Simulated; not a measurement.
# I6ZnNb, B3LYP: a self-consistent calculation at fixed positions

Program: an electronic-structure code (development build), plane waves with its own PAW datasets. The cell is a known structure type with other elements put in, at an estimated volume. It was generated, and needn't be a real material.

## Input

Lengths are in Å, energies in eV and positions fractional. Keys for the starting density, mixing and convergence are left out.

```yaml
crystal:
  lattice:
    - [3.965281, 6.868062, 0.0]
    - [-3.965281, 6.868062, 0.0]
    - [0.0, -4.578708, 6.93234]
  atoms:
    - { symbol: I, position: [0.3557, 0.1713, 0.2649] }
    - { symbol: I, position: [0.7379, 0.3557, 0.2649] }
    - { symbol: I, position: [0.1713, 0.7379, 0.2649] }
    - { symbol: I, position: [0.6443, 0.8287, 0.7351] }
    - { symbol: I, position: [0.2621, 0.6443, 0.7351] }
    - { symbol: I, position: [0.8287, 0.2621, 0.7351] }
    - { symbol: Zn, position: [0.0, 0.0, 0.0] }
    - { symbol: Nb, position: [0.5, 0.5, 0.5] }
kpoints:
  mp_grid: { grid: [2, 2, 2], shift: [0, 0, 0] }
magnetization:
  spin_polarized: false
scf:
  occupations: { method: fermi_dirac }
hamiltonian:
  pseudopotentials: { kind: paw }
  xc: b3lyp
basis:
  ecutwfc: 420
```

## Result

The hybrid ran on the mesh above. Its free energy and density were then corrected to a 3×3×3 mesh, by adding the change that a BLYP run showed between the two meshes.

- Free energy: -53063.7348 eV per cell, -6632.9669 eV per atom (its zero depends on the PAW datasets)
- Valence electrons: 127
- k-points at the start of the run: 4
- Spin: not polarised

Electrons near each atom are the smooth valence density's integral over a sphere (radii in Å: I 1.40, Zn 1.40, Nb 1.40). The spheres may overlap, only waves up to 11 Å⁻¹ are summed, and the values aren't ionic charges.

| Atom | Electrons |
|---|---|
| I 1 | 15.10 |
| I 2 | 15.10 |
| I 3 | 15.10 |
| I 4 | 15.10 |
| I 5 | 15.10 |
| I 6 | 15.10 |
| Zn 7 | 10.73 |
| Nb 8 | 10.93 |

Long-wave Fourier components of the smooth valence density, as its integral over the cell times exp(-iG·r), in electrons:

| h k l | d, Å | Re | Im |
|---|---|---|---|
| 0 0 1 | 6.932 | -8.70 | 0.00 |
| 0 1 0 | 6.522 | -6.60 | 0.00 |
| 1 0 0 | 6.522 | -6.60 | 0.00 |
| 1 1 -1 | 6.522 | -6.60 | 0.00 |
| 0 1 -1 | 5.731 | 40.6 | 0.00 |
| 1 0 -1 | 5.731 | 40.6 | 0.00 |
| 1 1 0 | 5.731 | 40.6 | 0.00 |
| 0 1 1 | 4.145 | 1.84 | 0.00 |
| 1 0 1 | 4.145 | 1.84 | 0.00 |
| 1 1 -2 | 4.145 | 1.84 | 0.00 |
| 1 2 -1 | 3.965 | -13.0 | 0.00 |
| 1 -1 0 | 3.965 | -13.0 | 0.00 |
| 2 1 -1 | 3.965 | -13.0 | 0.00 |
| 0 1 -2 | 3.558 | 3.39 | 0.00 |

This state isn't known to be the ground state.
